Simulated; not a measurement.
# P7GeIr8Ba4, r2SCAN: a self-consistent calculation at fixed positions

Program: an electronic-structure code (development build), plane waves with its own PAW datasets. The cell is a crystal's, with a point defect. It was generated, and needn't be a real material.

## Input

Lengths are in Å, energies in eV and positions fractional. Keys for the starting density, mixing and convergence are left out.

```yaml
crystal:
  lattice:
    - [0.054024, 7.70978, -0.1467]
    - [7.777892, 0.054024, -0.052007]
    - [1.999402, 2.057798, -6.183861]
  atoms:
    - { symbol: P, position: [0.186435, 0.182838, 0.308744] }
    - { symbol: P, position: [0.161048, 0.676945, 0.296957] }
    - { symbol: P, position: [0.679192, 0.180345, 0.289097] }
    - { symbol: P, position: [0.671962, 0.693851, 0.29962] }
    - { symbol: P, position: [0.324228, 0.334707, 0.700554] }
    - { symbol: P, position: [0.303575, 0.808051, 0.717367] }
    - { symbol: P, position: [0.823781, 0.320149, 0.689236] }
    - { symbol: Ge, position: [0.826152, 0.823592, 0.702068] }
    - { symbol: Ir, position: [0.377218, 0.125972, 0.483281] }
    - { symbol: Ir, position: [0.373657, 0.65383, 0.501057] }
    - { symbol: Ir, position: [0.879678, 0.117278, 0.506121] }
    - { symbol: Ir, position: [0.875657, 0.613876, 0.488194] }
    - { symbol: Ir, position: [0.130016, 0.370604, 0.505202] }
    - { symbol: Ir, position: [0.112494, 0.86557, 0.508886] }
    - { symbol: Ir, position: [0.638618, 0.384194, 0.474745] }
    - { symbol: Ir, position: [0.62835, 0.85851, 0.484718] }
    - { symbol: Ba, position: [0.001179, 0.986586, 0.989099] }
    - { symbol: Ba, position: [0.001696, 0.484444, 0.993987] }
    - { symbol: Ba, position: [0.504076, 0.008988, 0.99562] }
    - { symbol: Ba, position: [0.497394, 0.502398, 0.009975] }
kpoints:
  mp_grid: { grid: [3, 3, 3], shift: [0.0, 0.5, 0.5] }
magnetization:
  spin_polarized: false
scf:
  occupations: { method: gaussian, width: 0.0398 }
  lower_state_search: "off"
hamiltonian:
  pseudopotentials: { kind: paw }
  xc: r2scan
basis:
  ecutwfc: 500
```

## Result

- Free energy: -129078.5019 eV per cell, -6453.9251 eV per atom (its zero depends on the PAW datasets)
- Energy extrapolated to zero smearing: -129078.5009 eV per cell
- Valence electrons: 225
- k-points at the start of the run: 14
- Spin: not polarised

Electrons near each atom are the smooth valence density's integral over a sphere (radii in Å: P 1.39, Ge 1.40, Ir 1.40, Ba 1.40). The spheres may overlap, only waves up to 11 Å⁻¹ are summed, and the values aren't ionic charges.

| Atom | Electrons |
|---|---|
| P 1 | 5.73 |
| P 2 | 5.51 |
| P 3 | 5.32 |
| P 4 | 6.13 |
| P 5 | 5.15 |
| P 6 | 5.50 |
| P 7 | 5.61 |
| Ge 8 | 14.18 |
| Ir 9 | 16.55 |
| Ir 10 | 16.74 |
| Ir 11 | 16.61 |
| Ir 12 | 16.75 |
| Ir 13 | 16.65 |
| Ir 14 | 16.74 |
| Ir 15 | 16.52 |
| Ir 16 | 16.74 |
| Ba 17 | 7.45 |
| Ba 18 | 7.45 |
| Ba 19 | 7.43 |
| Ba 20 | 7.44 |

Long-wave Fourier components of the smooth valence density, as its integral over the cell times exp(-iG·r), in electrons:

| h k l | d, Å | Re | Im |
|---|---|---|---|
| 0 1 0 | 7.385 | 3.26 | 11.3 |
| 1 0 0 | 7.272 | 6.67 | 8.93 |
| 0 0 1 | 6.130 | -100 | 4.39 |
| 1 0 1 | 5.716 | -7.53 | 5.62 |
| 0 1 1 | 5.671 | -9.13 | -0.43 |
| 1 -1 0 | 5.437 | 8.37 | -0.23 |
| 1 1 1 | 5.096 | -5.09 | 1.13 |
| 1 1 0 | 4.960 | -5.18 | 4.74 |
| 0 1 -1 | 4.124 | 7.44 | -9.92 |
| 1 -1 1 | 4.104 | -6.06 | 8.06 |
| 1 0 -1 | 4.068 | 0.75 | -11.7 |
| 1 -1 -1 | 4.032 | 0.53 | -7.60 |
| 0 2 1 | 3.720 | 7.90 | -5.52 |
| 2 0 1 | 3.716 | 2.26 | -6.94 |

This state isn't known to be the ground state.
